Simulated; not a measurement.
# Se2CrAg, PBE0: a self-consistent calculation at fixed positions

Program: an electronic-structure code (development build), plane waves with its own PAW datasets. The cell is strained, with displaced atoms. It was generated, and needn't be a real material.

## Input

Lengths are in Å, energies in eV and positions fractional. Keys for the starting density, mixing and convergence are left out.

```yaml
crystal:
  lattice:
    - [3.694881, -0.011532, -0.033678]
    - [-1.857428, 3.226195, 0.029187]
    - [-1.915309, 1.106568, 7.086499]
  atoms:
    - { symbol: Se, position: [0.165281, 0.813462, 0.410859] }
    - { symbol: Cr, position: [0.67539, 0.301533, 0.190212], spin: 3.0 }
    - { symbol: Ag, position: [0.328449, 0.797325, 0.798085] }
    - { symbol: Se, position: [0.029882, 0.009373, 0.034045] }
kpoints:
  mp_grid: { grid: [3, 3, 2], shift: [0, 0, 0] }
magnetization:
  spin_polarized: true
scf:
  occupations: { method: fermi_dirac }
hamiltonian:
  pseudopotentials: { kind: paw }
  xc: pbe0
basis:
  ecutwfc: 420
```

## Result

The hybrid ran on the mesh above. Its free energy and density were then corrected to a 6×6×3 mesh, by adding the change that a PBE run showed between the two meshes.

- Free energy: -21911.0078 eV per cell, -5477.7520 eV per atom (its zero depends on the PAW datasets)
- Valence electrons: 65
- k-points at the start of the run: 10
- Spin: collinear
- Total spin moment of the cell: about 2.9 μB

Electrons near each atom are the smooth valence density's integral over a sphere (radii in Å: Se 1.40, Cr 1.40, Ag 1.40). The spheres may overlap, only waves up to 11 Å⁻¹ are summed, and the values aren't ionic charges. The spin moments are the program's own, from other spheres that don't overlap.

| Atom | Electrons | Spin moment, μB |
|---|---|---|
| Se 1 | 15.08 | -0.28 |
| Cr 2 | 13.54 | 2.98 |
| Ag 3 | 17.99 | -0.02 |
| Se 4 | 15.49 | -0.12 |

Long-wave Fourier components of the smooth valence density, as its integral over the cell times exp(-iG·r), in electrons:

| h k l | d, Å | Re | Im |
|---|---|---|---|
| 0 0 1 | 7.064 | 11.7 | -6.23 |
| 0 0 2 | 3.532 | -2.92 | 6.79 |
| 1 -1 -1 | 3.186 | 24.4 | 9.25 |
| 0 1 0 | 3.180 | 16.4 | 13.1 |
| 1 0 0 | 3.155 | 6.13 | -14.7 |
| 0 1 1 | 3.088 | -7.73 | -7.10 |
| 1 0 -1 | 3.070 | -10.7 | 12.8 |
| 1 -1 0 | 3.058 | -14.9 | -14.5 |
| 1 -1 -2 | 2.772 | 19.6 | 10.1 |
| 0 1 -1 | 2.743 | 20.3 | -9.92 |
| 1 0 1 | 2.722 | 14.4 | -1.13 |
| 0 1 2 | 2.574 | -10.1 | 3.41 |
| 1 0 -2 | 2.567 | 0.51 | -2.70 |
| 1 -1 1 | 2.537 | -3.17 | -0.12 |

This state isn't known to be the ground state.
